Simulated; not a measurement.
# Ge8Lu4, r2SCAN: a self-consistent calculation at fixed positions

Program: an electronic-structure code (development build), plane waves with its own PAW datasets. The cell is disordered. It was generated, and needn't be a real material.

## Input

Lengths are in Å, energies in eV and positions fractional. Keys for the starting density, mixing and convergence are left out.

```yaml
crystal:
  lattice:
    - [6.254499, 0.137183, -1.627594]
    - [-0.685093, 6.368083, -0.352171]
    - [-1.070659, -0.513968, 6.160847]
  atoms:
    - { symbol: Ge, position: [0.165568, 0.458874, 0.043831] }
    - { symbol: Ge, position: [0.945106, 0.930864, 0.5316] }
    - { symbol: Ge, position: [0.449309, 0.447991, 0.901466] }
    - { symbol: Ge, position: [0.210015, 0.745211, 0.846486] }
    - { symbol: Ge, position: [0.784871, 0.320722, 0.909142] }
    - { symbol: Ge, position: [0.625627, 0.161031, 0.152925] }
    - { symbol: Ge, position: [0.526687, 0.999122, 0.761323] }
    - { symbol: Ge, position: [0.240009, 0.120588, 0.875772] }
    - { symbol: Lu, position: [0.457849, 0.341824, 0.462484] }
    - { symbol: Lu, position: [0.011499, 0.003799, 0.138531] }
    - { symbol: Lu, position: [0.000107, 0.372339, 0.541215] }
    - { symbol: Lu, position: [0.481999, 0.806135, 0.327202] }
kpoints:
  mp_grid: { grid: [3, 3, 3], shift: [0.0, 0.5, 0.0] }
magnetization:
  spin_polarized: false
scf:
  occupations: { method: cold, width: 0.0122 }
  lower_state_search: "off"
hamiltonian:
  pseudopotentials: { kind: paw }
  xc: r2scan
basis:
  ecutwfc: 500
```

## Result

- Free energy: -93392.5751 eV per cell, -7782.7146 eV per atom (its zero depends on the PAW datasets)
- Energy extrapolated to zero smearing: -93392.5751 eV per cell
- Valence electrons: 212
- k-points at the start of the run: 14
- Spin: not polarised

Electrons near each atom are the smooth valence density's integral over a sphere (radii in Å: Ge 1.40, Lu 1.40). The spheres may overlap, only waves up to 11 Å⁻¹ are summed, and the values aren't ionic charges.

| Atom | Electrons |
|---|---|
| Ge 1 | 13.52 |
| Ge 2 | 13.22 |
| Ge 3 | 13.51 |
| Ge 4 | 13.44 |
| Ge 5 | 13.51 |
| Ge 6 | 13.59 |
| Ge 7 | 13.34 |
| Ge 8 | 13.74 |
| Lu 9 | 23.11 |
| Lu 10 | 23.04 |
| Lu 11 | 23.07 |
| Lu 12 | 23.02 |

Long-wave Fourier components of the smooth valence density, as its integral over the cell times exp(-iG·r), in electrons:

| h k l | d, Å | Re | Im |
|---|---|---|---|
| 0 1 0 | 6.317 | 12.4 | -34.7 |
| 1 0 0 | 5.835 | -7.43 | -21.8 |
| 0 0 1 | 5.638 | 5.23 | -1.77 |
| 1 0 -1 | 5.350 | -3.41 | -18.3 |
| 1 -1 0 | 4.592 | -4.50 | 15.1 |
| 0 1 -1 | 4.587 | 0.12 | 12.8 |
| 1 1 -1 | 4.151 | 23.1 | 16.4 |
| 1 1 0 | 4.034 | 20.1 | 6.24 |
| 1 -1 -1 | 4.017 | -21.7 | 7.33 |
| 0 1 1 | 3.907 | 19.8 | -16.4 |
| 1 0 1 | 3.395 | 15.2 | -4.80 |
| 1 -1 1 | 3.231 | 9.48 | -22.2 |
| 2 0 -1 | 3.208 | -48.1 | 1.80 |
| 0 2 0 | 3.159 | 9.34 | 51.4 |

This state isn't known to be the ground state.
